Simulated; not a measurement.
# S3AuCr2, LDA: a self-consistent calculation at fixed positions

Program: an electronic-structure code (development build), plane waves with its own PAW datasets. The cell is a crystal's, with a point defect. It was generated, and needn't be a real material.

## Input

Lengths are in Å, energies in eV and positions fractional. Keys for the starting density, mixing and convergence are left out.

```yaml
crystal:
  lattice:
    - [2.922528, 5.122428, 0.005156]
    - [2.921176, -1.706704, -0.00152]
    - [0.987408, -0.010383, -10.817672]
  atoms:
    - { symbol: S, position: [0.178061, 0.493942, 0.125906] }
    - { symbol: Au, position: [0.653468, 0.977375, 0.118886] }
    - { symbol: S, position: [0.343532, 0.039255, 0.876815] }
    - { symbol: S, position: [0.844758, 0.551919, 0.869241] }
    - { symbol: Cr, position: [0.990009, 0.001482, 0.004491] }
    - { symbol: Cr, position: [0.501025, 0.504974, 0.005481] }
kpoints:
  mp_grid: { grid: [3, 5, 2], shift: [0.5, 0.0, 0.5] }
magnetization:
  spin_polarized: false
scf:
  occupations: { method: fermi_dirac }
  lower_state_search: "off"
hamiltonian:
  pseudopotentials: { kind: paw }
  xc: lda
basis:
  ecutwfc: 420
```

## Result

- Free energy: -22118.1391 eV per cell, -3686.3565 eV per atom (its zero depends on the PAW datasets)
- Energy extrapolated to zero smearing: -22117.9687 eV per cell
- Valence electrons: 65
- k-points at the start of the run: 15
- Spin: not polarised

Electrons near each atom are the smooth valence density's integral over a sphere (radii in Å: S 1.32, Au 1.40, Cr 1.40). The spheres may overlap, only waves up to 11 Å⁻¹ are summed, and the values aren't ionic charges.

| Atom | Electrons |
|---|---|
| S 1 | 5.29 |
| Au 2 | 18.12 |
| S 3 | 5.22 |
| S 4 | 5.21 |
| Cr 5 | 13.61 |
| Cr 6 | 13.96 |

Long-wave Fourier components of the smooth valence density, as its integral over the cell times exp(-iG·r), in electrons:

| h k l | d, Å | Re | Im |
|---|---|---|---|
| 0 0 1 | 10.818 | 52.0 | -9.11 |
| 1 0 0 | 5.891 | -7.31 | 10.1 |
| 0 0 2 | 5.409 | 25.1 | -13.0 |
| 1 0 1 | 5.273 | 0.49 | 12.4 |
| 1 0 -1 | 5.080 | -11.2 | 2.54 |
| 1 0 2 | 4.075 | 7.49 | 8.16 |
| 1 0 -2 | 3.899 | -9.24 | -5.10 |
| 0 0 3 | 3.606 | 5.18 | -10.3 |
| 0 1 0 | 3.372 | 9.64 | 2.15 |
| 0 1 1 | 3.295 | 8.14 | -4.70 |
| 0 1 -1 | 3.149 | 6.10 | 7.66 |
| 1 0 3 | 3.138 | 9.61 | 0.79 |
| 1 0 -3 | 3.017 | -3.15 | -8.40 |
| 0 1 2 | 2.970 | 2.56 | -8.39 |

This state isn't known to be the ground state.
